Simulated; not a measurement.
# Zr2Ti2As2, PBE: a self-consistent calculation at fixed positions

Program: an electronic-structure code (development build), plane waves with its own PAW datasets. The cell is strained, with displaced atoms. It was generated, and needn't be a real material.

## Input

Lengths are in Å, energies in eV and positions fractional. Keys for the starting density, mixing and convergence are left out.

```yaml
crystal:
  lattice:
    - [-0.008829, 3.748054, -0.008217]
    - [3.753623, -0.008829, -0.001518]
    - [1.875358, 1.885647, -7.339]
  atoms:
    - { symbol: Zr, position: [0.318415, 0.321047, 0.358431] }
    - { symbol: Zr, position: [0.678281, 0.682738, 0.645264] }
    - { symbol: Ti, position: [0.492237, 0.005185, 0.00949], spin: 1, spin_axis: [0.24025, 0.24156, -0.94017] }
    - { symbol: Ti, position: [0.00704, 0.515039, 0.002847], spin: 1, spin_axis: [0.24025, 0.24156, -0.94017] }
    - { symbol: As, position: [0.143222, 0.133787, 0.737398] }
    - { symbol: As, position: [0.855591, 0.869254, 0.261632] }
kpoints:
  mp_grid: { grid: [5, 5, 3], shift: [0.5, 0.5, 0.5] }
magnetization:
  noncollinear: true
  spin_orbit: false
scf:
  occupations: { method: cold, width: 0.0137 }
hamiltonian:
  pseudopotentials: { kind: paw }
  xc: pbe
basis:
  ecutwfc: 420
```

## Result

- Free energy: -23085.1183 eV per cell, -3847.5197 eV per atom (its zero depends on the PAW datasets)
- Energy extrapolated to zero smearing: -23085.1182 eV per cell
- Valence electrons: 78
- k-points at the start of the run: 38
- Spin: spinor wavefunctions
- Total spin moment of the cell: about (0.0, 0.0, 0.0) μB

Electrons near each atom are the smooth valence density's integral over a sphere (radii in Å: Zr 1.40, Ti 1.40, As 1.40). The spheres may overlap, only waves up to 11 Å⁻¹ are summed, and the values aren't ionic charges. The spin moments are the program's own, under a smooth weight round each atom that overlaps its neighbours', so an atom can show some of a neighbour's spin and they needn't add up to the total.

| Atom | Electrons | Spin moment (x, y, z), μB |
|---|---|---|
| Zr 1 | 10.14 | 0.00, 0.00, 0.00 |
| Zr 2 | 10.13 | 0.00, 0.00, 0.00 |
| Ti 3 | 11.19 | 0.00, 0.00, -0.01 |
| Ti 4 | 11.18 | 0.00, 0.00, -0.01 |
| As 5 | 14.51 | 0.00, 0.00, 0.00 |
| As 6 | 14.55 | 0.00, 0.00, 0.00 |

Long-wave Fourier components of the smooth valence density, as its integral over the cell times exp(-iG·r), in electrons:

| h k l | d, Å | Re | Im |
|---|---|---|---|
| 0 0 1 | 7.334 | 6.69 | -0.70 |
| 0 0 2 | 3.667 | -8.77 | -1.39 |
| 0 1 1 | 3.637 | 8.84 | 0.24 |
| 0 1 0 | 3.636 | 9.03 | 0.46 |
| 1 0 1 | 3.635 | 10.0 | -0.31 |
| 1 0 0 | 3.627 | 7.65 | -0.80 |
| 1 0 2 | 2.981 | -3.24 | -0.35 |
| 0 1 2 | 2.979 | -4.22 | -0.49 |
| 0 1 -1 | 2.976 | -4.44 | 0.97 |
| 1 0 -1 | 2.968 | -5.28 | -0.75 |
| 1 -1 0 | 2.659 | 15.5 | -0.41 |
| 1 1 1 | 2.646 | 15.5 | 1.13 |
| 1 -1 1 | 2.501 | -18.2 | -0.41 |
| 1 -1 -1 | 2.497 | -20.6 | -1.52 |

This state isn't known to be the ground state.
